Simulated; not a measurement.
# As2CaZn2, PBE: a self-consistent calculation at fixed positions

Program: an electronic-structure code (development build), plane waves with its own PAW datasets. The cell is strained, with displaced atoms. It was generated, and needn't be a real material.

## Input

Lengths are in Å, energies in eV and positions fractional. Keys for the starting density, mixing and convergence are left out.

```yaml
crystal:
  lattice:
    - [4.160861, -0.155248, -0.03536]
    - [-2.214879, 3.716406, -0.098804]
    - [-0.059557, -0.226543, 7.1778]
  atoms:
    - { symbol: As, position: [0.348588, 0.672432, 0.26089] }
    - { symbol: As, position: [0.684689, 0.366097, 0.744695] }
    - { symbol: Ca, position: [0.98672, 0.014557, 0.992645] }
    - { symbol: Zn, position: [0.319817, 0.674566, 0.635115] }
    - { symbol: Zn, position: [0.648738, 0.27275, 0.371156] }
kpoints:
  mp_grid: { grid: [5, 5, 3], shift: [0.0, 0.0, 0.5] }
magnetization:
  spin_polarized: false
scf:
  occupations: { method: fermi_dirac }
  lower_state_search: "off"
hamiltonian:
  pseudopotentials: { kind: paw }
  xc: pbe
basis:
  ecutwfc: 420
```

## Result

- Free energy: -18170.0503 eV per cell, -3634.0101 eV per atom (its zero depends on the PAW datasets)
- Energy extrapolated to zero smearing: -18170.0470 eV per cell
- Valence electrons: 64
- k-points at the start of the run: 38
- Spin: not polarised

Electrons near each atom are the smooth valence density's integral over a sphere (radii in Å: As 1.40, Ca 1.40, Zn 1.40). The spheres may overlap, only waves up to 11 Å⁻¹ are summed, and the values aren't ionic charges.

| Atom | Electrons |
|---|---|
| As 1 | 14.23 |
| As 2 | 14.24 |
| Ca 3 | 8.43 |
| Zn 4 | 11.25 |
| Zn 5 | 11.29 |

Long-wave Fourier components of the smooth valence density, as its integral over the cell times exp(-iG·r), in electrons:

| h k l | d, Å | Re | Im |
|---|---|---|---|
| 0 0 1 | 7.166 | -7.71 | 0.71 |
| 1 -1 0 | 3.725 | -15.8 | 1.80 |
| 0 1 0 | 3.626 | -12.0 | 0.08 |
| 0 0 2 | 3.583 | -17.6 | 1.45 |
| 1 0 0 | 3.492 | -13.8 | 0.77 |
| 1 -1 1 | 3.326 | 24.0 | 1.47 |
| 0 1 -1 | 3.323 | 4.81 | 3.89 |
| 1 -1 -1 | 3.285 | 4.73 | -0.69 |
| 1 0 -1 | 3.200 | 19.6 | -2.00 |
| 0 1 1 | 3.154 | 14.8 | -3.97 |
| 1 0 1 | 3.081 | 5.10 | 4.19 |
| 0 1 -2 | 2.635 | 2.76 | -4.90 |
| 1 -1 2 | 2.602 | 23.3 | -0.13 |
| 1 -1 -2 | 2.563 | 3.68 | 1.18 |

This state isn't known to be the ground state.
